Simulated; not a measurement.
# C, PBE: a self-consistent calculation at fixed positions

Program: an electronic-structure code (development build), plane waves with its own PAW datasets. The cell is a known structure type with other elements put in, then strained and with its atoms displaced. It was generated, and needn't be a real material.

## Input

Lengths are in Å, energies in eV and positions fractional. Keys for the starting density, mixing and convergence are left out.

```yaml
crystal:
  lattice:
    - [-1.213887, 1.202108, 1.221523]
    - [1.20137, -1.219207, 1.226105]
    - [1.232678, 1.237997, -1.238622]
  atoms:
    - { symbol: C, position: [0.091056, 0.987224, 0.001278] }
kpoints:
  mp_grid: { grid: [10, 10, 10], shift: [0.5, 0.0, 0.5] }
magnetization:
  spin_polarized: false
scf:
  occupations: { method: fermi_dirac }
  lower_state_search: "off"
hamiltonian:
  pseudopotentials: { kind: paw }
  xc: pbe
basis:
  ecutwfc: 420
```

## Result

- Free energy: -246.5614 eV per cell, -246.5614 eV per atom (its zero depends on the PAW datasets)
- Energy extrapolated to zero smearing: -246.5550 eV per cell
- Valence electrons: 4
- k-points at the start of the run: 500
- Spin: not polarised

Electrons near each atom are the smooth valence density's integral over a sphere (radii in Å: C 1.06). The spheres may overlap, only waves up to 11 Å⁻¹ are summed, and the values aren't ionic charges.

| Atom | Electrons |
|---|---|
| C 1 | 3.35 |

Long-wave Fourier components of the smooth valence density, as its integral over the cell times exp(-iG·r), in electrons:

| h k l | d, Å | Re | Im |
|---|---|---|---|
| 0 1 -1 | 1.740 | 0.72 | 0.06 |
| 0 0 1 | 1.736 | 0.71 | -0.01 |
| 1 0 -1 | 1.734 | 0.60 | -0.38 |
| 0 1 0 | 1.717 | 0.68 | 0.05 |
| 1 0 0 | 1.716 | 0.57 | -0.37 |
| 1 -1 0 | 1.710 | 0.54 | -0.41 |
| 1 1 -1 | 1.224 | 0.09 | -0.05 |
| 1 -1 1 | 1.220 | 0.08 | -0.06 |
| 1 -1 -1 | 1.217 | 0.08 | -0.06 |
| 0 2 0 | 0.859 | -0.02 | 0.00 |
| 2 0 0 | 0.858 | -0.01 | 0.02 |
| 2 -2 0 | 0.855 | -0.01 | 0.02 |
| 1 2 -2 | 0.777 | -0.03 | 0.01 |
| 2 1 -2 | 0.776 | -0.02 | 0.03 |

This state isn't known to be the ground state.
